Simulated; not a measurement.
# NaAgZr2F11, PBE: a self-consistent calculation at fixed positions

Program: an electronic-structure code (development build), plane waves with its own PAW datasets. The cell is a known structure type with other elements put in, then strained and with its atoms displaced. It was generated, and needn't be a real material.

## Input

Lengths are in Å, energies in eV and positions fractional. Keys for the starting density, mixing and convergence are left out.

```yaml
crystal:
  lattice:
    - [4.498907, 3.344859, 0.004053]
    - [4.509591, -3.359258, -0.001217]
    - [3.384274, -0.010834, -6.885477]
  atoms:
    - { symbol: Na, position: [0.982207, 0.016109, 0.014593] }
    - { symbol: Ag, position: [0.028754, 0.99396, 0.485589] }
    - { symbol: Zr, position: [0.482541, 0.484749, 0.780047] }
    - { symbol: Zr, position: [0.518323, 0.477567, 0.226759] }
    - { symbol: F, position: [0.48343, 0.487723, 0.509106] }
    - { symbol: F, position: [0.323801, 0.688033, 0.004524] }
    - { symbol: F, position: [0.680447, 0.316862, 0.00738] }
    - { symbol: F, position: [0.257262, 0.26197, 0.34325] }
    - { symbol: F, position: [0.770001, 0.72464, 0.643301] }
    - { symbol: F, position: [0.261678, 0.263564, 0.890105] }
    - { symbol: F, position: [0.74381, 0.721396, 0.128826] }
    - { symbol: F, position: [0.215252, 0.807447, 0.693491] }
    - { symbol: F, position: [0.210434, 0.801308, 0.304425] }
    - { symbol: F, position: [0.775852, 0.204996, 0.302465] }
    - { symbol: F, position: [0.774085, 0.233696, 0.693975] }
kpoints:
  mp_grid: { grid: [4, 4, 3], shift: [0.0, 0.5, 0.0] }
magnetization:
  spin_polarized: false
scf:
  occupations: { method: fermi_dirac }
  lower_state_search: "off"
hamiltonian:
  pseudopotentials: { kind: paw }
  xc: pbe
basis:
  ecutwfc: 420
```

## Result

- Free energy: -26349.7490 eV per cell, -1756.6499 eV per atom (its zero depends on the PAW datasets)
- Energy extrapolated to zero smearing: -26349.6534 eV per cell
- Valence electrons: 129
- k-points at the start of the run: 24
- Spin: not polarised

Electrons near each atom are the smooth valence density's integral over a sphere (radii in Å: Na 1.40, Ag 1.40, Zr 1.40, F 0.96). The spheres may overlap, only waves up to 11 Å⁻¹ are summed, and the values aren't ionic charges.

| Atom | Electrons |
|---|---|
| Na 1 | 8.58 |
| Ag 2 | 18.39 |
| Zr 3 | 10.84 |
| Zr 4 | 10.90 |
| F 5 | 6.78 |
| F 6 | 6.76 |
| F 7 | 6.82 |
| F 8 | 6.80 |
| F 9 | 6.71 |
| F 10 | 6.83 |
| F 11 | 6.77 |
| F 12 | 6.76 |
| F 13 | 6.77 |
| F 14 | 6.82 |
| F 15 | 6.77 |

Long-wave Fourier components of the smooth valence density, as its integral over the cell times exp(-iG·r), in electrons:

| h k l | d, Å | Re | Im |
|---|---|---|---|
| 0 0 1 | 6.886 | -6.17 | -3.46 |
| 0 1 0 | 5.167 | -1.60 | -3.10 |
| 1 0 0 | 5.155 | -1.15 | -2.34 |
| 0 1 1 | 4.842 | -14.0 | -5.06 |
| 1 0 1 | 4.825 | -12.1 | 1.77 |
| 1 1 1 | 4.446 | -9.78 | -0.78 |
| 1 1 0 | 4.043 | 55.4 | -0.25 |
| 0 1 -1 | 3.665 | -8.69 | 0.98 |
| 1 0 -1 | 3.664 | -10.7 | 4.66 |
| 1 1 2 | 3.488 | 6.01 | -1.72 |
| 0 0 2 | 3.443 | 4.35 | -0.65 |
| 1 -1 0 | 3.352 | 33.1 | -7.46 |
| 0 1 2 | 3.333 | 38.9 | 4.01 |
| 1 0 2 | 3.325 | 41.1 | -2.30 |

This state isn't known to be the ground state.
